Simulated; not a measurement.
# Pr2Co2O6, a composed functional: a self-consistent calculation at fixed positions

Program: an electronic-structure code (development build), plane waves with its own PAW datasets. The cell is a known structure type with other elements put in, then strained and with its atoms displaced. It was generated, and needn't be a real material.

## Input

Lengths are in Å, energies in eV and positions fractional. Keys for the starting density, mixing and convergence are left out.

```yaml
crystal:
  lattice:
    - [2.742706, 1.642977, 4.523443]
    - [-2.592615, 1.585545, 4.450401]
    - [0.025308, -3.175326, 4.467737]
  atoms:
    - { symbol: Pr, position: [0.252882, 0.242281, 0.255596] }
    - { symbol: Pr, position: [0.740583, 0.752831, 0.75528] }
    - { symbol: Co, position: [0.989403, 0.001315, 0.00207] }
    - { symbol: Co, position: [0.511601, 0.483705, 0.509672] }
    - { symbol: O, position: [0.695336, 0.811969, 0.2467] }
    - { symbol: O, position: [0.247463, 0.685519, 0.814746] }
    - { symbol: O, position: [0.801726, 0.242816, 0.697148] }
    - { symbol: O, position: [0.32085, 0.182507, 0.747709] }
    - { symbol: O, position: [0.759543, 0.303463, 0.189687] }
    - { symbol: O, position: [0.208219, 0.738167, 0.286365] }
kpoints:
  mp_grid: { grid: [4, 4, 4], shift: [0.5, 0.0, 0.5] }
magnetization:
  spin_polarized: false
scf:
  occupations: { method: fermi_dirac }
  lower_state_search: "off"
hamiltonian:
  pseudopotentials: { kind: paw }
  xc: { exchange: { rpbe: 0.61, rpw86: 0.39 }, correlation: pbe }
basis:
  ecutwfc: 420
```

## Result

- Free energy: -27635.8135 eV per cell, -2763.5813 eV per atom (its zero depends on the PAW datasets)
- Energy extrapolated to zero smearing: -27635.3364 eV per cell
- Valence electrons: 96
- k-points at the start of the run: 32
- Spin: not polarised

Electrons near each atom are the smooth valence density's integral over a sphere (radii in Å: Pr 1.40, Co 1.39, O 0.95). The spheres may overlap, only waves up to 11 Å⁻¹ are summed, and the values aren't ionic charges.

| Atom | Electrons |
|---|---|
| Pr 1 | 10.31 |
| Pr 2 | 10.32 |
| Co 3 | 17.67 |
| Co 4 | 17.53 |
| O 5 | 5.68 |
| O 6 | 5.68 |
| O 7 | 5.71 |
| O 8 | 5.68 |
| O 9 | 5.69 |
| O 10 | 5.65 |

Long-wave Fourier components of the smooth valence density, as its integral over the cell times exp(-iG·r), in electrons:

| h k l | d, Å | Re | Im |
|---|---|---|---|
| 0 0 1 | 4.500 | 1.18 | 0.47 |
| 1 1 1 | 4.479 | 0.33 | 1.12 |
| 1 0 0 | 4.476 | -1.26 | 2.09 |
| 0 1 0 | 4.342 | 0.81 | -1.62 |
| 1 1 0 | 3.913 | 21.6 | 1.42 |
| 1 0 1 | 3.841 | 21.4 | -1.76 |
| 0 1 1 | 3.804 | 21.7 | 1.77 |
| 2 1 1 | 2.769 | 26.2 | 0.25 |
| 1 0 -1 | 2.765 | 25.3 | 1.36 |
| 1 1 2 | 2.740 | 26.0 | -1.99 |
| 0 1 -1 | 2.714 | 23.4 | 2.69 |
| 1 2 1 | 2.692 | 25.9 | 2.33 |
| 1 -1 0 | 2.667 | 22.5 | -0.32 |
| 2 1 0 | 2.374 | 10.5 | 1.58 |

This state isn't known to be the ground state.
